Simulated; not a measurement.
# NaZn4Sb3, r2SCAN: a self-consistent calculation at fixed positions

Program: an electronic-structure code (development build), plane waves with its own PAW datasets. The cell is a known structure type with other elements put in, at an estimated volume. It was generated, and needn't be a real material.

## Input

Lengths are in Å, energies in eV and positions fractional. Keys for the starting density, mixing and convergence are left out.

```yaml
crystal:
  lattice:
    - [2.211605, 3.830605, 0.0]
    - [-2.211605, 3.830605, 0.0]
    - [0.0, -2.553737, 11.620106]
  atoms:
    - { symbol: Na, position: [0.5, 0.5, 0.5] }
    - { symbol: Zn, position: [0.09206, 0.09206, 0.27618] }
    - { symbol: Zn, position: [0.90794, 0.90794, 0.72382] }
    - { symbol: Zn, position: [0.3006, 0.3006, 0.9018] }
    - { symbol: Zn, position: [0.6994, 0.6994, 0.0982] }
    - { symbol: Sb, position: [0.22599, 0.22599, 0.67797] }
    - { symbol: Sb, position: [0.77401, 0.77401, 0.32203] }
    - { symbol: Sb, position: [0.0, 0.0, 0.0] }
kpoints:
  mp_grid: { grid: [5, 5, 2], shift: [0.0, 0.0, 0.5] }
magnetization:
  spin_polarized: false
scf:
  occupations: { method: gaussian, width: 0.2284 }
  lower_state_search: "off"
hamiltonian:
  pseudopotentials: { kind: paw }
  xc: r2scan
basis:
  ecutwfc: 500
```

## Result

- Free energy: -34289.9370 eV per cell, -4286.2421 eV per atom (its zero depends on the PAW datasets)
- Energy extrapolated to zero smearing: -34289.9239 eV per cell
- Valence electrons: 102
- k-points at the start of the run: 15
- Spin: not polarised

Electrons near each atom are the smooth valence density's integral over a sphere (radii in Å: Na 1.40, Zn 1.40, Sb 1.40). The spheres may overlap, only waves up to 11 Å⁻¹ are summed, and the values aren't ionic charges.

| Atom | Electrons |
|---|---|
| Na 1 | 8.23 |
| Zn 2 | 11.24 |
| Zn 3 | 11.24 |
| Zn 4 | 11.13 |
| Zn 5 | 11.13 |
| Sb 6 | 13.31 |
| Sb 7 | 13.31 |
| Sb 8 | 13.23 |

Long-wave Fourier components of the smooth valence density, as its integral over the cell times exp(-iG·r), in electrons:

| h k l | d, Å | Re | Im |
|---|---|---|---|
| 0 0 1 | 11.620 | 8.25 | 0.00 |
| 0 0 2 | 5.810 | -8.24 | 0.00 |
| 0 0 3 | 3.873 | 28.2 | 0.00 |
| 0 1 0 | 3.808 | 16.5 | 0.00 |
| 1 1 -1 | 3.808 | 16.5 | 0.00 |
| 1 0 0 | 3.808 | 16.5 | 0.00 |
| 0 1 -1 | 3.741 | -9.94 | 0.00 |
| 1 1 0 | 3.741 | -9.94 | 0.00 |
| 1 0 -1 | 3.741 | -9.94 | 0.00 |
| 0 1 1 | 3.507 | 26.6 | 0.00 |
| 1 1 -2 | 3.507 | 26.6 | 0.00 |
| 1 0 1 | 3.507 | 26.6 | 0.00 |
| 0 1 -2 | 3.357 | -18.9 | 0.00 |
| 1 1 1 | 3.357 | -18.9 | 0.00 |

This state isn't known to be the ground state.
